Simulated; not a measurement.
# Ga2Cl6Rb2, PBEsol: a self-consistent calculation at fixed positions

Program: an electronic-structure code (development build), plane waves with its own PAW datasets. The cell is a known structure type with other elements put in, at an estimated volume. It was generated, and needn't be a real material.

## Input

Lengths are in Å, energies in eV and positions fractional. Keys for the starting density, mixing and convergence are left out.

```yaml
crystal:
  lattice:
    - [8.091615, 0.0, 0.0]
    - [0.0, 7.031034, 0.0]
    - [-1.652916, 0.0, 5.637925]
  atoms:
    - { symbol: Ga, position: [0.1205, 0.25, 0.0738] }
    - { symbol: Ga, position: [0.8795, 0.75, 0.9262] }
    - { symbol: Cl, position: [0.1256, 0.25, 0.6761] }
    - { symbol: Cl, position: [0.8744, 0.75, 0.3239] }
    - { symbol: Cl, position: [0.3233, 0.0062, 0.1878] }
    - { symbol: Cl, position: [0.6767, 0.5062, 0.8122] }
    - { symbol: Cl, position: [0.6767, 0.9938, 0.8122] }
    - { symbol: Cl, position: [0.3233, 0.4938, 0.1878] }
    - { symbol: Rb, position: [0.7057, 0.25, 0.3257] }
    - { symbol: Rb, position: [0.2943, 0.75, 0.6743] }
kpoints:
  mp_grid: { grid: [3, 3, 3], shift: [0.5, 0.0, 0.0] }
magnetization:
  spin_polarized: false
scf:
  occupations: { method: fermi_dirac }
  lower_state_search: "off"
hamiltonian:
  pseudopotentials: { kind: paw }
  xc: pbesol
basis:
  ecutwfc: 420
```

## Result

- Free energy: -20297.1418 eV per cell, -2029.7142 eV per atom (its zero depends on the PAW datasets)
- Energy extrapolated to zero smearing: -20297.0471 eV per cell
- Valence electrons: 86
- k-points at the start of the run: 10
- Spin: not polarised

Electrons near each atom are the smooth valence density's integral over a sphere (radii in Å: Ga 1.40, Cl 1.28, Rb 1.40). The spheres may overlap, only waves up to 11 Å⁻¹ are summed, and the values aren't ionic charges.

| Atom | Electrons |
|---|---|
| Ga 1 | 11.85 |
| Ga 2 | 11.85 |
| Cl 3 | 6.16 |
| Cl 4 | 6.16 |
| Cl 5 | 6.18 |
| Cl 6 | 6.18 |
| Cl 7 | 6.18 |
| Cl 8 | 6.18 |
| Rb 9 | 7.43 |
| Rb 10 | 7.43 |

Long-wave Fourier components of the smooth valence density, as its integral over the cell times exp(-iG·r), in electrons:

| h k l | d, Å | Re | Im |
|---|---|---|---|
| 1 0 0 | 7.765 | 10.8 | 0.00 |
| 0 0 1 | 5.638 | 17.6 | 0.00 |
| 1 0 -1 | 5.330 | 15.8 | 0.00 |
| 1 1 0 | 5.212 | -11.3 | 0.00 |
| 1 -1 0 | 5.212 | 11.3 | 0.00 |
| 0 1 1 | 4.399 | -11.6 | 0.00 |
| 0 1 -1 | 4.399 | 11.6 | 0.00 |
| 1 1 -1 | 4.248 | -17.8 | 0.00 |
| 1 -1 -1 | 4.248 | 17.8 | 0.00 |
| 1 0 1 | 4.052 | 1.80 | 0.00 |
| 2 0 0 | 3.882 | -19.6 | 0.00 |
| 2 0 -1 | 3.724 | -6.60 | 0.00 |
| 0 2 0 | 3.515 | -20.8 | 0.00 |
| 1 1 1 | 3.511 | -11.9 | 0.00 |

This state isn't known to be the ground state.
